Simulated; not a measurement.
# SrFeO2, a composed functional: a self-consistent calculation at fixed positions

Program: an electronic-structure code (development build), plane waves with its own PAW datasets. The cell matches entry 4124111 of the Crystallography Open Database, at 1.009 times its volume per atom.

## Input

Lengths are in Å, energies in eV and positions fractional. Keys for the starting density, mixing and convergence are left out.

```yaml
crystal:
  lattice:
    - [4.003205, 0.0, 0.0]
    - [0.0, 4.003205, 0.0]
    - [0.0, 0.0, 3.485375]
  atoms:
    - { symbol: Sr, position: [0.5, 0.5, 0.5] }
    - { symbol: Fe, position: [0.0, 0.0, 0.0], spin: 4.0 }
    - { symbol: O, position: [0.5, 0.0, 0.0] }
    - { symbol: O, position: [0.0, 0.5, 0.0] }
kpoints:
  mp_grid: { grid: [5, 5, 5], shift: [0, 0, 0] }
magnetization:
  spin_polarized: true
scf:
  occupations: { method: fermi_dirac, width: 0.0493 }
hamiltonian:
  pseudopotentials: { kind: paw }
  xc: { exchange: pbesol, correlation: pbesol, exx: { coeff: 0.385 } }
basis:
  ecutwfc: 420
```

## Result

- Free energy: -9111.4489 eV per cell, -2277.8622 eV per atom (its zero depends on the PAW datasets)
- Energy extrapolated to zero smearing: -9111.4489 eV per cell
- Valence electrons: 38
- k-points at the start of the run: 18
- Spin: collinear
- Total spin moment of the cell: about 4.0 μB

Electrons near each atom are the smooth valence density's integral over a sphere (radii in Å: Sr 1.40, Fe 1.40, O 0.95). The spheres may overlap, only waves up to 11 Å⁻¹ are summed, and the values aren't ionic charges. The spin moments are the program's own, from other spheres that don't overlap.

| Atom | Electrons | Spin moment, μB |
|---|---|---|
| Sr 1 | 8.08 | -0.01 |
| Fe 2 | 15.64 | 3.51 |
| O 3 | 5.74 | 0.14 |
| O 4 | 5.74 | 0.14 |

Long-wave Fourier components of the smooth valence density, as its integral over the cell times exp(-iG·r), in electrons:

| h k l | d, Å | Re | Im |
|---|---|---|---|
| 0 1 0 | 4.003 | 6.62 | 0.00 |
| 1 0 0 | 4.003 | 6.62 | 0.00 |
| 0 0 1 | 3.485 | 16.7 | 0.00 |
| 1 1 0 | 2.831 | 6.46 | 0.00 |
| 1 -1 0 | 2.831 | 6.46 | 0.00 |
| 0 1 1 | 2.629 | 14.3 | 0.00 |
| 0 1 -1 | 2.629 | 14.3 | 0.00 |
| 1 0 1 | 2.629 | 14.3 | 0.00 |
| 1 0 -1 | 2.629 | 14.3 | 0.00 |
| 1 1 1 | 2.197 | -0.59 | 0.00 |
| 1 1 -1 | 2.197 | -0.59 | 0.00 |
| 1 -1 1 | 2.197 | -0.59 | 0.00 |
| 1 -1 -1 | 2.197 | -0.59 | 0.00 |
| 0 2 0 | 2.002 | 16.9 | 0.00 |

This state isn't known to be the ground state.
